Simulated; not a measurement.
# AuSb2, r2SCAN: a self-consistent calculation at fixed positions

Program: an electronic-structure code (development build), plane waves with its own PAW datasets. The cell is a known structure type with other elements put in, at an estimated volume. It was generated, and needn't be a real material.

## Input

Lengths are in Å, energies in eV and positions fractional. Keys for the starting density, mixing and convergence are left out.

```yaml
crystal:
  lattice:
    - [0.0, 3.366745, 3.366745]
    - [3.366745, 0.0, 3.366745]
    - [3.366745, 3.366745, 0.0]
  atoms:
    - { symbol: Au, position: [0.0, 0.0, 0.0] }
    - { symbol: Sb, position: [0.25, 0.25, 0.25] }
    - { symbol: Sb, position: [0.75, 0.75, 0.75] }
kpoints:
  mp_grid: { grid: [5, 5, 5], shift: [0.0, 0.0, 0.0] }
magnetization:
  spin_polarized: false
scf:
  occupations: { method: fermi_dirac }
  lower_state_search: "off"
hamiltonian:
  pseudopotentials: { kind: paw }
  xc: r2scan
basis:
  ecutwfc: 500
```

## Result

- Free energy: -26161.2022 eV per cell, -8720.4007 eV per atom (its zero depends on the PAW datasets)
- Energy extrapolated to zero smearing: -26161.1724 eV per cell
- Valence electrons: 49
- k-points at the start of the run: 10
- Spin: not polarised

Electrons near each atom are the smooth valence density's integral over a sphere (radii in Å: Au 1.40, Sb 1.40). The spheres may overlap, only waves up to 11 Å⁻¹ are summed, and the values aren't ionic charges.

| Atom | Electrons |
|---|---|
| Au 1 | 17.91 |
| Sb 2 | 13.01 |
| Sb 3 | 13.01 |

Long-wave Fourier components of the smooth valence density, as its integral over the cell times exp(-iG·r), in electrons:

| h k l | d, Å | Re | Im |
|---|---|---|---|
| 0 0 1 | 3.888 | 14.1 | 0.00 |
| 0 1 0 | 3.888 | 14.1 | 0.00 |
| 1 0 0 | 3.888 | 14.1 | 0.00 |
| 1 1 1 | 3.888 | 14.1 | 0.00 |
| 0 1 1 | 3.367 | -6.48 | 0.00 |
| 1 0 1 | 3.367 | -6.48 | 0.00 |
| 1 1 0 | 3.367 | -6.48 | 0.00 |
| 0 1 -1 | 2.381 | 23.3 | 0.00 |
| 1 0 -1 | 2.381 | 23.3 | 0.00 |
| 1 1 2 | 2.381 | 23.3 | 0.00 |
| 1 2 1 | 2.381 | 23.3 | 0.00 |
| 1 -1 0 | 2.381 | 23.3 | 0.00 |
| 2 1 1 | 2.381 | 23.3 | 0.00 |
| 1 1 -1 | 2.030 | 7.14 | 0.00 |

This state isn't known to be the ground state.
